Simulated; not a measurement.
# Ca2Br4O8, PBE: a self-consistent calculation at fixed positions

Program: an electronic-structure code (development build), plane waves with its own PAW datasets. The cell is a known structure type with other elements put in, then strained and with its atoms displaced. It was generated, and needn't be a real material.

## Input

Lengths are in Å, energies in eV and positions fractional. Keys for the starting density, mixing and convergence are left out.

```yaml
crystal:
  lattice:
    - [6.832593, 0.031347, -0.037112]
    - [-2.287848, 6.169863, 0.01293]
    - [-0.598669, -1.487983, 8.762456]
  atoms:
    - { symbol: Ca, position: [0.097388, 0.978722, 0.250819] }
    - { symbol: Ca, position: [0.890928, 0.009932, 0.736011] }
    - { symbol: Br, position: [0.32162, 0.759279, 0.053004] }
    - { symbol: Br, position: [0.724096, 0.282116, 0.947699] }
    - { symbol: Br, position: [0.767363, 0.797926, 0.421018] }
    - { symbol: Br, position: [0.241783, 0.248246, 0.588972] }
    - { symbol: O, position: [0.838845, 0.81397, 0.043516] }
    - { symbol: O, position: [0.16805, 0.190333, 0.948398] }
    - { symbol: O, position: [0.96585, 0.288868, 0.262955] }
    - { symbol: O, position: [0.036348, 0.713688, 0.716005] }
    - { symbol: O, position: [0.470577, 0.260996, 0.2536] }
    - { symbol: O, position: [0.511939, 0.76575, 0.730401] }
    - { symbol: O, position: [0.252322, 0.740964, 0.41239] }
    - { symbol: O, position: [0.737384, 0.248757, 0.56856] }
kpoints:
  mp_grid: { grid: [3, 3, 2], shift: [0.5, 0.0, 0.5] }
magnetization:
  spin_polarized: false
scf:
  occupations: { method: fermi_dirac }
  lower_state_search: "off"
hamiltonian:
  pseudopotentials: { kind: paw }
  xc: pbe
basis:
  ecutwfc: 420
```

## Result

- Free energy: -19271.5061 eV per cell, -1376.5361 eV per atom (its zero depends on the PAW datasets)
- Energy extrapolated to zero smearing: -19270.7226 eV per cell
- Valence electrons: 96
- k-points at the start of the run: 9
- Spin: not polarised

Electrons near each atom are the smooth valence density's integral over a sphere (radii in Å: Ca 1.40, Br 1.40, O 0.95). The spheres may overlap, only waves up to 11 Å⁻¹ are summed, and the values aren't ionic charges.

| Atom | Electrons |
|---|---|
| Ca 1 | 8.41 |
| Ca 2 | 8.40 |
| Br 3 | 5.67 |
| Br 4 | 5.67 |
| Br 5 | 5.82 |
| Br 6 | 5.77 |
| O 7 | 5.21 |
| O 8 | 5.17 |
| O 9 | 5.13 |
| O 10 | 5.14 |
| O 11 | 5.12 |
| O 12 | 5.14 |
| O 13 | 5.11 |
| O 14 | 5.11 |

Long-wave Fourier components of the smooth valence density, as its integral over the cell times exp(-iG·r), in electrons:

| h k l | d, Å | Re | Im |
|---|---|---|---|
| 0 0 1 | 8.759 | -1.52 | -0.21 |
| 1 0 0 | 6.365 | 15.8 | 0.11 |
| 0 1 0 | 6.093 | 18.6 | 0.40 |
| 1 0 -1 | 5.492 | 9.52 | -0.09 |
| 1 -1 0 | 5.488 | 8.60 | 1.45 |
| 0 1 -1 | 5.447 | 4.89 | -0.89 |
| 1 0 1 | 4.864 | -7.49 | -0.56 |
| 1 -1 1 | 4.738 | -6.73 | -1.59 |
| 0 1 1 | 4.651 | -1.91 | -0.50 |
| 1 -1 -1 | 4.567 | 12.7 | -0.91 |
| 0 0 2 | 4.380 | -8.32 | -2.72 |
| 0 1 -2 | 3.877 | -7.11 | 0.52 |
| 1 0 -2 | 3.844 | -9.28 | 1.93 |
| 1 1 0 | 3.779 | 13.3 | 1.00 |

This state isn't known to be the ground state.
